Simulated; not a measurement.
# InLa3, PBE: a self-consistent calculation at fixed positions

Program: an electronic-structure code (development build), plane waves with its own PAW datasets. The cell is a known structure type with other elements put in, at an estimated volume. It was generated, and needn't be a real material.

## Input

Lengths are in Å, energies in eV and positions fractional. Keys for the starting density, mixing and convergence are left out.

```yaml
crystal:
  lattice:
    - [5.039665, 0.0, 0.0]
    - [0.0, 5.039665, 0.0]
    - [0.0, 0.0, 5.039665]
  atoms:
    - { symbol: In, position: [0.0, 0.0, 0.0] }
    - { symbol: La, position: [0.0, 0.5, 0.5] }
    - { symbol: La, position: [0.5, 0.0, 0.5] }
    - { symbol: La, position: [0.5, 0.5, 0.0] }
kpoints:
  mp_grid: { grid: [4, 4, 4], shift: [0.0, 0.0, 0.0] }
magnetization:
  spin_polarized: false
scf:
  occupations: { method: fermi_dirac }
  lower_state_search: "off"
hamiltonian:
  pseudopotentials: { kind: paw }
  xc: pbe
basis:
  ecutwfc: 420
```

## Result

- Free energy: -24349.3979 eV per cell, -6087.3495 eV per atom (its zero depends on the PAW datasets)
- Energy extrapolated to zero smearing: -24349.2942 eV per cell
- Valence electrons: 46
- k-points at the start of the run: 10
- Spin: not polarised

Electrons near each atom are the smooth valence density's integral over a sphere (radii in Å: In 1.40, La 1.40). The spheres may overlap, only waves up to 11 Å⁻¹ are summed, and the values aren't ionic charges.

| Atom | Electrons |
|---|---|
| In 1 | 11.49 |
| La 2 | 8.30 |
| La 3 | 8.30 |
| La 4 | 8.30 |

Long-wave Fourier components of the smooth valence density, as its integral over the cell times exp(-iG·r), in electrons:

| h k l | d, Å | Re | Im |
|---|---|---|---|
| 0 0 1 | 5.040 | 3.15 | 0.00 |
| 0 1 0 | 5.040 | 3.15 | 0.00 |
| 1 0 0 | 5.040 | 3.15 | 0.00 |
| 0 1 1 | 3.564 | 3.58 | 0.00 |
| 0 1 -1 | 3.564 | 3.58 | 0.00 |
| 1 0 1 | 3.564 | 3.58 | 0.00 |
| 1 0 -1 | 3.564 | 3.58 | 0.00 |
| 1 1 0 | 3.564 | 3.58 | 0.00 |
| 1 -1 0 | 3.564 | 3.58 | 0.00 |
| 1 1 1 | 2.910 | 18.5 | 0.00 |
| 1 1 -1 | 2.910 | 18.5 | 0.00 |
| 1 -1 1 | 2.910 | 18.5 | 0.00 |
| 1 -1 -1 | 2.910 | 18.5 | 0.00 |
| 0 0 2 | 2.520 | 14.7 | 0.00 |

This state isn't known to be the ground state.
